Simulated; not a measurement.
# O6Ge2Cu2, PBE +U: a self-consistent calculation at fixed positions

Program: an electronic-structure code (development build), plane waves with its own PAW datasets. The cell matches entry 1520897 of the Crystallography Open Database, at 0.970 times its volume per atom.

## Input

Lengths are in Å, energies in eV and positions fractional. Keys for the starting density, mixing and convergence are left out.

```yaml
crystal:
  lattice:
    - [4.73525323, 0.0, 0.0]
    - [0.0, 8.34229228, 0.0]
    - [0.0, 0.0, 2.90352588]
  atoms:
    - { symbol: O, position: [0.2836, 0.083, 0.5] }
    - { symbol: O, position: [0.7164, 0.917, 0.5] }
    - { symbol: O, position: [0.2836, 0.417, 0.5] }
    - { symbol: O, position: [0.7164, 0.583, 0.5] }
    - { symbol: Ge, position: [0.0744, 0.25, 0.5] }
    - { symbol: Ge, position: [0.9256, 0.75, 0.5] }
    - { symbol: O, position: [0.864, 0.25, 0.0] }
    - { symbol: O, position: [0.136, 0.75, 0.0] }
    - { symbol: Cu, position: [0.5, 0.0, 0.0], spin: 1.0 }
    - { symbol: Cu, position: [0.5, 0.5, 0.0], spin: -1.0 }
kpoints:
  mp_grid: { grid: [4, 2, 6], shift: [0.0, 0.5, 0.5] }
magnetization:
  spin_polarized: true
scf:
  occupations: { method: fermi_dirac }
hamiltonian:
  pseudopotentials: { kind: paw }
  xc: pbe
  hubbard:
    projectors: all-electron-ortho-atomic
    sites: [{ species: Cu, l: d, u_eff: 3.32 }]
basis:
  ecutwfc: 420
```

## Result

- Free energy: -25240.0174 eV per cell, -2524.0017 eV per atom (its zero depends on the PAW datasets)
- Energy extrapolated to zero smearing: -25240.0169 eV per cell
- Valence electrons: 102
- k-points at the start of the run: 12
- Spin: collinear
- Total spin moment of the cell: about 0.0 μB

Electrons near each atom are the smooth valence density's integral over a sphere (radii in Å: O 0.95, Ge 1.40, Cu 1.40). The spheres may overlap, only waves up to 11 Å⁻¹ are summed, and the values aren't ionic charges. The spin moments are the program's own, from other spheres that don't overlap.

| Atom | Electrons | Spin moment, μB |
|---|---|---|
| O 1 | 5.83 | 0.12 |
| O 2 | 5.83 | 0.12 |
| O 3 | 5.83 | -0.12 |
| O 4 | 5.83 | -0.12 |
| Ge 5 | 15.29 | 0.00 |
| Ge 6 | 15.29 | 0.00 |
| O 7 | 5.81 | 0.00 |
| O 8 | 5.81 | 0.00 |
| Cu 9 | 19.23 | 0.67 |
| Cu 10 | 19.23 | -0.67 |

Long-wave Fourier components of the smooth valence density, as its integral over the cell times exp(-iG·r), in electrons:

| h k l | d, Å | Re | Im |
|---|---|---|---|
| 1 0 0 | 4.735 | -10.3 | 0.00 |
| 0 2 0 | 4.171 | 10.6 | 0.00 |
| 1 1 0 | 4.118 | -12.2 | 0.00 |
| 1 -1 0 | 4.118 | 12.2 | 0.00 |
| 1 2 0 | 3.130 | -54.5 | 0.00 |
| 1 -2 0 | 3.130 | -54.5 | 0.00 |
| 0 0 1 | 2.904 | 1.05 | 0.00 |
| 1 0 1 | 2.475 | -33.0 | 0.00 |
| 1 0 -1 | 2.475 | -33.0 | 0.00 |
| 1 3 0 | 2.398 | -12.8 | 0.00 |
| 1 -3 0 | 2.398 | 12.8 | 0.00 |
| 0 2 1 | 2.383 | 27.3 | 0.00 |
| 0 2 -1 | 2.383 | 27.3 | 0.00 |
| 1 1 1 | 2.373 | 20.6 | 0.00 |

This state isn't known to be the ground state.
